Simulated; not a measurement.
# AsLi, PBE: a self-consistent calculation at fixed positions

Program: an electronic-structure code (development build), plane waves with its own PAW datasets. The cell is a known structure type with other elements put in, at an estimated volume. It was generated, and needn't be a real material.

## Input

Lengths are in Å, energies in eV and positions fractional. Keys for the starting density, mixing and convergence are left out.

```yaml
crystal:
  lattice:
    - [3.196783, 0.0, 0.0]
    - [0.0, 3.196783, 0.0]
    - [0.0, 0.0, 3.196783]
  atoms:
    - { symbol: As, position: [0.5, 0.5, 0.5] }
    - { symbol: Li, position: [0.0, 0.0, 0.0] }
kpoints:
  mp_grid: { grid: [6, 6, 6], shift: [0.5, 0.5, 0.5] }
magnetization:
  spin_polarized: false
scf:
  occupations: { method: fermi_dirac, width: 0.0865 }
  lower_state_search: "off"
hamiltonian:
  pseudopotentials: { kind: paw }
  xc: pbe
basis:
  ecutwfc: 420
```

## Result

- Free energy: -5061.6543 eV per cell, -2530.8272 eV per atom (its zero depends on the PAW datasets)
- Energy extrapolated to zero smearing: -5061.6486 eV per cell
- Valence electrons: 18
- k-points at the start of the run: 10
- Spin: not polarised

Electrons near each atom are the smooth valence density's integral over a sphere (radii in Å: As 1.40, Li 1.40). The spheres may overlap, only waves up to 11 Å⁻¹ are summed, and the values aren't ionic charges.

| Atom | Electrons |
|---|---|
| As 1 | 13.85 |
| Li 2 | 2.81 |

Long-wave Fourier components of the smooth valence density, as the integral over the cell of the density times exp(-iG·r), in electrons:

| h k l | d, Å | Re | Im |
|---|---|---|---|
| 0 0 1 | 3.197 | -8.53 | 0.00 |
| 0 1 0 | 3.197 | -8.53 | 0.00 |
| 1 0 0 | 3.197 | -8.53 | 0.00 |
| 0 1 1 | 2.260 | 9.58 | 0.00 |
| 0 1 -1 | 2.260 | 9.58 | 0.00 |
| 1 0 1 | 2.260 | 9.58 | 0.00 |
| 1 0 -1 | 2.260 | 9.58 | 0.00 |
| 1 1 0 | 2.260 | 9.58 | 0.00 |
| 1 -1 0 | 2.260 | 9.58 | 0.00 |
| 1 1 1 | 1.846 | -5.10 | 0.00 |
| 1 1 -1 | 1.846 | -5.10 | 0.00 |
| 1 -1 1 | 1.846 | -5.10 | 0.00 |
| 1 -1 -1 | 1.846 | -5.10 | 0.00 |
| 0 0 2 | 1.598 | 6.87 | 0.00 |

This state isn't known to be the ground state.
